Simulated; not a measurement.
# As2Li2Be2P2Cu2Hf2, PBE: a self-consistent calculation at fixed positions

Program: an electronic-structure code (development build), plane waves with its own PAW datasets. The cell is a stack of two films. It was generated, and needn't be a real material.

## Input

Lengths are in Å, energies in eV and positions fractional. Keys for the starting density, mixing and convergence are left out.

```yaml
crystal:
  lattice:
    - [6.246633, 0.027023, 0.012536]
    - [0.016477, 3.854397, -0.022988]
    - [0.021564, -0.064853, 10.831785]
  atoms:
    - { symbol: As, position: [0.80292, 0.480313, 0.268388], spin: 0.0 }
    - { symbol: As, position: [0.242766, 0.967538, 0.08511], spin: 0.0 }
    - { symbol: Li, position: [0.413393, 0.442453, 0.269704], spin: 0.0 }
    - { symbol: Li, position: [0.66486, 0.914828, 0.114621], spin: 0.0 }
    - { symbol: Be, position: [0.089046, 0.464502, 0.114721], spin: 0.0 }
    - { symbol: Be, position: [0.058366, 0.923695, 0.266014], spin: 0.0 }
    - { symbol: P, position: [0.714591, 0.446094, 0.601347], spin: 0.0 }
    - { symbol: P, position: [0.647924, 0.903742, 0.872545], spin: 0.0 }
    - { symbol: Cu, position: [0.09161, 0.32959, 0.58287], spin: 1.0 }
    - { symbol: Cu, position: [0.133154, 0.852636, 0.870944], spin: 1.0 }
    - { symbol: Hf, position: [0.526274, 0.843446, 0.51427], spin: 0.0 }
    - { symbol: Hf, position: [0.43993, 0.441368, 0.787651], spin: 0.0 }
kpoints:
  mp_grid: { grid: [3, 5, 2], shift: [0.0, 0.0, 0.5] }
magnetization:
  spin_polarized: true
scf:
  occupations: { method: fermi_dirac }
hamiltonian:
  pseudopotentials: { kind: paw }
  xc: pbe
basis:
  ecutwfc: 420
```

## Result

- Free energy: -56508.8168 eV per cell, -4709.0681 eV per atom (its zero depends on the PAW datasets)
- Energy extrapolated to zero smearing: -56508.7378 eV per cell
- Valence electrons: 140
- k-points at the start of the run: 15
- Spin: collinear, with every site's spin moment under 0.01 μB

Electrons near each atom are the smooth valence density's integral over a sphere (radii in Å: As 1.40, Li 1.40, Be 1.31, P 1.39, Cu 1.40, Hf 1.40). The spheres may overlap, only waves up to 11 Å⁻¹ are summed, and the values aren't ionic charges.

| Atom | Electrons |
|---|---|
| As 1 | 14.06 |
| As 2 | 14.29 |
| Li 3 | 2.68 |
| Li 4 | 2.69 |
| Be 5 | 1.94 |
| Be 6 | 1.65 |
| P 7 | 4.99 |
| P 8 | 4.50 |
| Cu 9 | 18.12 |
| Cu 10 | 18.26 |
| Hf 11 | 23.98 |
| Hf 12 | 23.97 |

Long-wave Fourier components of the smooth valence density, as its integral over the cell times exp(-iG·r), in electrons:

| h k l | d, Å | Re | Im |
|---|---|---|---|
| 0 0 1 | 10.831 | -9.12 | 26.0 |
| 1 0 0 | 6.246 | -16.9 | -21.5 |
| 1 0 1 | 5.421 | 33.9 | -30.9 |
| 0 0 2 | 5.416 | 1.22 | -2.70 |
| 1 0 -1 | 5.402 | -10.6 | -6.06 |
| 1 0 2 | 4.100 | -2.00 | -14.9 |
| 1 0 -2 | 4.084 | 3.17 | -1.54 |
| 0 1 0 | 3.854 | -6.47 | 10.4 |
| 0 1 -1 | 3.645 | 10.9 | 14.8 |
| 0 1 1 | 3.617 | 15.8 | 0.13 |
| 0 0 3 | 3.610 | -41.5 | 20.2 |
| 1 1 0 | 3.293 | 1.83 | -26.2 |
| 1 -1 0 | 3.267 | 4.25 | -0.87 |
| 0 1 -2 | 3.158 | 52.3 | 19.2 |

This state isn't known to be the ground state.
